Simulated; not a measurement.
# Te8Os4, r2SCAN +U: a self-consistent calculation at fixed positions

Program: an electronic-structure code (development build), plane waves with its own PAW datasets. The cell matches entry 1539184 of the Crystallography Open Database, at 1.014 times its volume per atom.

## Input

Lengths are in Å, energies in eV and positions fractional. Keys for the starting density, mixing and convergence are left out.

```yaml
crystal:
  lattice:
    - [6.39753, 0.0, 0.0]
    - [0.0, 6.39753, 0.0]
    - [0.0, 0.0, 6.39753]
  atoms:
    - { symbol: Te, position: [0.38, 0.38, 0.38] }
    - { symbol: Te, position: [0.12, 0.62, 0.88] }
    - { symbol: Te, position: [0.88, 0.12, 0.62] }
    - { symbol: Te, position: [0.62, 0.88, 0.12] }
    - { symbol: Te, position: [0.62, 0.62, 0.62] }
    - { symbol: Te, position: [0.88, 0.38, 0.12] }
    - { symbol: Te, position: [0.12, 0.88, 0.38] }
    - { symbol: Te, position: [0.38, 0.12, 0.88] }
    - { symbol: Os, position: [0.0, 0.0, 0.0] }
    - { symbol: Os, position: [0.5, 0.0, 0.5] }
    - { symbol: Os, position: [0.5, 0.5, 0.0] }
    - { symbol: Os, position: [0.0, 0.5, 0.5] }
kpoints:
  mp_grid: { grid: [3, 3, 3], shift: [0.0, 0.0, 0.0] }
magnetization:
  spin_polarized: false
scf:
  occupations: { method: fermi_dirac }
  lower_state_search: "off"
hamiltonian:
  pseudopotentials: { kind: paw }
  xc: r2scan
  hubbard:
    projectors: all-electron-ortho-atomic
    sites: [{ species: Os, l: d, u_eff: 0.72 }]
basis:
  ecutwfc: 500
```

## Result

- Free energy: -101547.8471 eV per cell, -8462.3206 eV per atom (its zero depends on the PAW datasets)
- Energy extrapolated to zero smearing: -101547.8442 eV per cell
- Valence electrons: 192
- k-points at the start of the run: 4
- Spin: not polarised

Electrons near each atom are the smooth valence density's integral over a sphere (radii in Å: Te 1.40, Os 1.40). The spheres may overlap, only waves up to 11 Å⁻¹ are summed, and the values aren't ionic charges.

| Atom | Electrons |
|---|---|
| Te 1 | 14.30 |
| Te 2 | 14.30 |
| Te 3 | 14.30 |
| Te 4 | 14.30 |
| Te 5 | 14.30 |
| Te 6 | 14.30 |
| Te 7 | 14.30 |
| Te 8 | 14.30 |
| Os 9 | 15.03 |
| Os 10 | 15.03 |
| Os 11 | 15.03 |
| Os 12 | 15.03 |

Eigenvalues of the Hubbard occupation matrices (for one spin):

- Os 9 5d: 0.53 0.53 0.88 0.88 0.91
- Os 10 5d: 0.53 0.53 0.88 0.88 0.91
- Os 11 5d: 0.53 0.53 0.88 0.88 0.91
- Os 12 5d: 0.53 0.53 0.88 0.88 0.91

Long-wave Fourier components of the smooth valence density, as its integral over the cell times exp(-iG·r), in electrons:

| h k l | d, Å | Re | Im |
|---|---|---|---|
| 1 1 1 | 3.694 | 10.1 | 0.00 |
| 1 1 -1 | 3.694 | 10.1 | 0.00 |
| 1 -1 1 | 3.694 | 10.1 | 0.00 |
| 1 -1 -1 | 3.694 | 10.1 | 0.00 |
| 0 0 2 | 3.199 | 44.1 | 0.00 |
| 0 2 0 | 3.199 | 44.1 | 0.00 |
| 2 0 0 | 3.199 | 44.1 | 0.00 |
| 0 2 1 | 2.861 | 48.9 | 0.00 |
| 0 2 -1 | 2.861 | -48.9 | 0.00 |
| 1 0 2 | 2.861 | 48.9 | 0.00 |
| 1 0 -2 | 2.861 | -48.9 | 0.00 |
| 2 1 0 | 2.861 | 48.9 | 0.00 |
| 2 -1 0 | 2.861 | -48.9 | 0.00 |
| 1 1 2 | 2.612 | -32.8 | 0.00 |

This state isn't known to be the ground state.
